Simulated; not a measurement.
# AmSb, PBE +U with spin-orbit coupling: a self-consistent calculation at fixed positions

Program: an electronic-structure code (development build), plane waves with its own PAW datasets. The cell is a known structure type with other elements put in, at an estimated volume, with no exact symmetry. It was generated, and needn't be a real material.

## Input

Lengths are in Å, energies in eV and positions fractional. Keys for the starting density, mixing and convergence are left out.

```yaml
crystal:
  lattice:
    - [0.0, 3.12869211, 3.12869211]
    - [3.12869211, 0.0, 3.12869211]
    - [3.12869211, 3.12869211, 0.0]
  atoms:
    - { symbol: Am, position: [0.989620339, 0.974934433, 0.020773686] }
    - { symbol: Sb, position: [0.473261509, 0.51048524, 0.506525861] }
kpoints:
  mp_grid: { grid: [5, 5, 5], shift: [0.0, 0.0, 0.0] }
magnetization:
  noncollinear: true
  spin_orbit: true
scf:
  occupations: { method: fermi_dirac }
hamiltonian:
  pseudopotentials: { kind: paw_fr }
  xc: pbe
  hubbard:
    projectors: all-electron-ortho-atomic
    sites: [{ species: Am, l: f, u_eff: 2.45 }]
basis:
  ecutwfc: 420
```

## Result

- Free energy: -22206.1374 eV per cell, -11103.0687 eV per atom (its zero depends on the PAW datasets)
- Energy extrapolated to zero smearing: -22206.1273 eV per cell
- Valence electrons: 32
- k-points at the start of the run: 63
- Spin: spinor wavefunctions, with every site's spin moment under 0.01 μB

Electrons near each atom are the smooth valence density's integral over a sphere (radii in Å: Am 1.40, Sb 1.40). The spheres may overlap, only waves up to 11 Å⁻¹ are summed, and the values aren't ionic charges.

| Atom | Electrons |
|---|---|
| Am 1 | 14.21 |
| Sb 2 | 13.32 |

Eigenvalues of the Hubbard occupation matrices (spin and orbital together):

- Am 1 5f: 0.01 0.01 0.03 0.03 0.03 0.03 0.04 0.04 0.99 0.99 0.99 0.99 0.99 0.99

Long-wave Fourier components of the smooth valence density, as the integral over the cell of the density times exp(-iG·r), in electrons:

| h k l | d, Å | Re | Im |
|---|---|---|---|
| 0 0 1 | 3.613 | -0.14 | -0.92 |
| 0 1 0 | 3.613 | -0.17 | 2.29 |
| 1 0 0 | 3.613 | 0.06 | -1.06 |
| 1 1 1 | 3.613 | -0.09 | 0.32 |
| 0 1 1 | 3.129 | 18.0 | -0.75 |
| 1 0 1 | 3.129 | 18.0 | 0.59 |
| 1 1 0 | 3.129 | 17.8 | 2.90 |
| 0 1 -1 | 2.212 | 11.9 | 1.43 |
| 1 0 -1 | 2.212 | 11.9 | 2.45 |
| 1 1 2 | 2.212 | 12.1 | -0.08 |
| 1 2 1 | 2.212 | 12.0 | 1.35 |
| 1 -1 0 | 2.212 | 11.9 | 1.00 |
| 2 1 1 | 2.212 | 11.9 | 2.36 |
| 0 1 2 | 1.887 | -1.23 | 0.35 |

A later search on this cell and these settings reached a state 851 meV per atom lower, so the state above isn't the ground state. An open f shell has many self-consistent states, and a run often ends in a higher one.
